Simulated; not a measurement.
# RbH, PBE: a self-consistent calculation at fixed positions

Program: an electronic-structure code (development build), plane waves with its own PAW datasets. The cell matches entry 4106785 of the Crystallography Open Database, at 1.032 times its volume per atom.

## Input

Lengths are in Å, energies in eV and positions fractional. Keys for the starting density, mixing and convergence are left out.

```yaml
crystal:
  lattice:
    - [0.0, 3.044815, 3.044815]
    - [3.044815, 0.0, 3.044815]
    - [3.044815, 3.044815, 0.0]
  atoms:
    - { symbol: Rb, position: [0.0, 0.0, 0.0] }
    - { symbol: H, position: [0.5, 0.5, 0.5] }
kpoints:
  mp_grid: { grid: [5, 5, 5], shift: [0.0, 0.0, 0.0] }
magnetization:
  spin_polarized: false
scf:
  occupations: { method: fermi_dirac }
  lower_state_search: "off"
hamiltonian:
  pseudopotentials: { kind: paw }
  xc: pbe
basis:
  ecutwfc: 420
```

## Result

- Free energy: -3283.5414 eV per cell, -1641.7707 eV per atom (its zero depends on the PAW datasets)
- Energy extrapolated to zero smearing: -3283.5414 eV per cell
- Valence electrons: 10
- k-points at the start of the run: 10
- Spin: not polarised

Electrons near each atom are the smooth valence density's integral over a sphere (radii in Å: Rb 1.40, H 0.66). The spheres may overlap, only waves up to 11 Å⁻¹ are summed, and the values aren't ionic charges.

| Atom | Electrons |
|---|---|
| Rb 1 | 7.45 |
| H 2 | 0.59 |

Long-wave Fourier components of the smooth valence density, as its integral over the cell times exp(-iG·r), in electrons:

| h k l | d, Å | Re | Im |
|---|---|---|---|
| 0 0 1 | 3.516 | 4.03 | 0.00 |
| 0 1 0 | 3.516 | 4.03 | 0.00 |
| 1 0 0 | 3.516 | 4.03 | 0.00 |
| 1 1 1 | 3.516 | 4.03 | 0.00 |
| 0 1 1 | 3.045 | 5.14 | 0.00 |
| 1 0 1 | 3.045 | 5.14 | 0.00 |
| 1 1 0 | 3.045 | 5.14 | 0.00 |
| 0 1 -1 | 2.153 | 2.76 | 0.00 |
| 1 0 -1 | 2.153 | 2.76 | 0.00 |
| 1 1 2 | 2.153 | 2.76 | 0.00 |
| 1 -1 0 | 2.153 | 2.76 | 0.00 |
| 1 2 1 | 2.153 | 2.76 | 0.00 |
| 2 1 1 | 2.153 | 2.76 | 0.00 |
| 0 1 2 | 1.836 | 1.02 | 0.00 |

This state isn't known to be the ground state.
